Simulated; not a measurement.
# ZrBi, a composed functional: a self-consistent calculation at fixed positions

Program: an electronic-structure code (development build), plane waves with its own PAW datasets. The cell is a known structure type with other elements put in, at an estimated volume, with no exact symmetry. It was generated, and needn't be a real material.

## Input

Lengths are in Å, energies in eV and positions fractional. Keys for the starting density, mixing and convergence are left out.

```yaml
crystal:
  lattice:
    - [-0.04418489, 2.93574259, 2.92879375]
    - [3.0446013, -0.05534291, 2.93995278]
    - [2.99872831, 2.90102863, -0.00946992]
  atoms:
    - { symbol: Zr, position: [0.02433, 0.995377, 0.03509] }
    - { symbol: Bi, position: [0.500575, 0.449444, 0.547777] }
kpoints:
  mp_grid: { grid: [5, 5, 5], shift: [0.5, 0.5, 0.0] }
magnetization:
  spin_polarized: false
scf:
  occupations: { method: fermi_dirac, width: 0.0146 }
  lower_state_search: "off"
hamiltonian:
  pseudopotentials: { kind: paw }
  xc: { exchange: r2scan, correlation: pbe }
basis:
  ecutwfc: 500
```

## Result

- Free energy: -16604.0806 eV per cell, -8302.0403 eV per atom (its zero depends on the PAW datasets)
- Energy extrapolated to zero smearing: -16604.0803 eV per cell
- Valence electrons: 27
- k-points at the start of the run: 63
- Spin: not polarised

Electrons near each atom are the smooth valence density's integral over a sphere (radii in Å: Zr 1.40, Bi 1.40). The spheres may overlap, only waves up to 11 Å⁻¹ are summed, and the values aren't ionic charges.

| Atom | Electrons |
|---|---|
| Zr 1 | 9.95 |
| Bi 2 | 13.18 |

Long-wave Fourier components of the smooth valence density, as its integral over the cell times exp(-iG·r), in electrons:

| h k l | d, Å | Re | Im |
|---|---|---|---|
| 0 1 0 | 3.478 | -1.89 | -2.70 |
| 1 0 0 | 3.460 | -2.43 | -1.01 |
| 0 0 1 | 3.409 | -2.09 | 1.21 |
| 1 1 1 | 3.394 | -2.71 | -2.41 |
| 0 1 1 | 3.043 | 13.9 | -1.00 |
| 1 0 1 | 2.945 | 12.7 | -4.39 |
| 1 1 0 | 2.939 | 13.0 | 1.65 |
| 1 -1 0 | 2.149 | 8.28 | -2.22 |
| 1 2 1 | 2.114 | 7.90 | 0.48 |
| 1 0 -1 | 2.114 | 8.08 | 1.64 |
| 0 1 -1 | 2.088 | 7.12 | 3.56 |
| 1 1 2 | 2.085 | 7.42 | -3.17 |
| 2 1 1 | 2.073 | 7.59 | -1.55 |
| 0 2 1 | 1.840 | -0.77 | -1.64 |

This state isn't known to be the ground state.
